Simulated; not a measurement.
# HoTe, PBEsol: a self-consistent calculation at fixed positions

Program: an electronic-structure code (development build), plane waves with its own PAW datasets. The cell is a known structure type with other elements put in, at an estimated volume. It was generated, and needn't be a real material.

## Input

Lengths are in Å, energies in eV and positions fractional. Keys for the starting density, mixing and convergence are left out.

```yaml
crystal:
  lattice:
    - [0.0, 3.039959, 3.039959]
    - [3.039959, 0.0, 3.039959]
    - [3.039959, 3.039959, 0.0]
  atoms:
    - { symbol: Ho, position: [0.0, 0.0, 0.0] }
    - { symbol: Te, position: [0.5, 0.5, 0.5] }
kpoints:
  mp_grid: { grid: [5, 5, 5], shift: [0.0, 0.0, 0.0] }
magnetization:
  spin_polarized: false
scf:
  occupations: { method: gaussian, width: 0.0127 }
  lower_state_search: "off"
hamiltonian:
  pseudopotentials: { kind: paw }
  xc: pbesol
basis:
  ecutwfc: 420
```

## Result

- Free energy: -18110.0800 eV per cell, -9055.0400 eV per atom (its zero depends on the PAW datasets)
- Energy extrapolated to zero smearing: -18110.0762 eV per cell
- Valence electrons: 37
- k-points at the start of the run: 10
- Spin: not polarised

Electrons near each atom are the smooth valence density's integral over a sphere (radii in Å: Ho 1.40, Te 1.40). The spheres may overlap, only waves up to 11 Å⁻¹ are summed, and the values aren't ionic charges.

| Atom | Electrons |
|---|---|
| Ho 1 | 19.02 |
| Te 2 | 14.32 |

Long-wave Fourier components of the smooth valence density, as its integral over the cell times exp(-iG·r), in electrons:

| h k l | d, Å | Re | Im |
|---|---|---|---|
| 0 0 1 | 3.510 | 4.28 | 0.00 |
| 0 1 0 | 3.510 | 4.28 | 0.00 |
| 1 0 0 | 3.510 | 4.28 | 0.00 |
| 1 1 1 | 3.510 | 4.28 | 0.00 |
| 0 1 1 | 3.040 | 23.2 | 0.00 |
| 1 0 1 | 3.040 | 23.2 | 0.00 |
| 1 1 0 | 3.040 | 23.2 | 0.00 |
| 0 1 -1 | 2.150 | 16.8 | 0.00 |
| 1 0 -1 | 2.150 | 16.8 | 0.00 |
| 1 1 2 | 2.150 | 16.8 | 0.00 |
| 1 -1 0 | 2.150 | 16.8 | 0.00 |
| 1 2 1 | 2.150 | 16.8 | 0.00 |
| 2 1 1 | 2.150 | 16.8 | 0.00 |
| 0 1 2 | 1.833 | 3.22 | 0.00 |

This state isn't known to be the ground state.
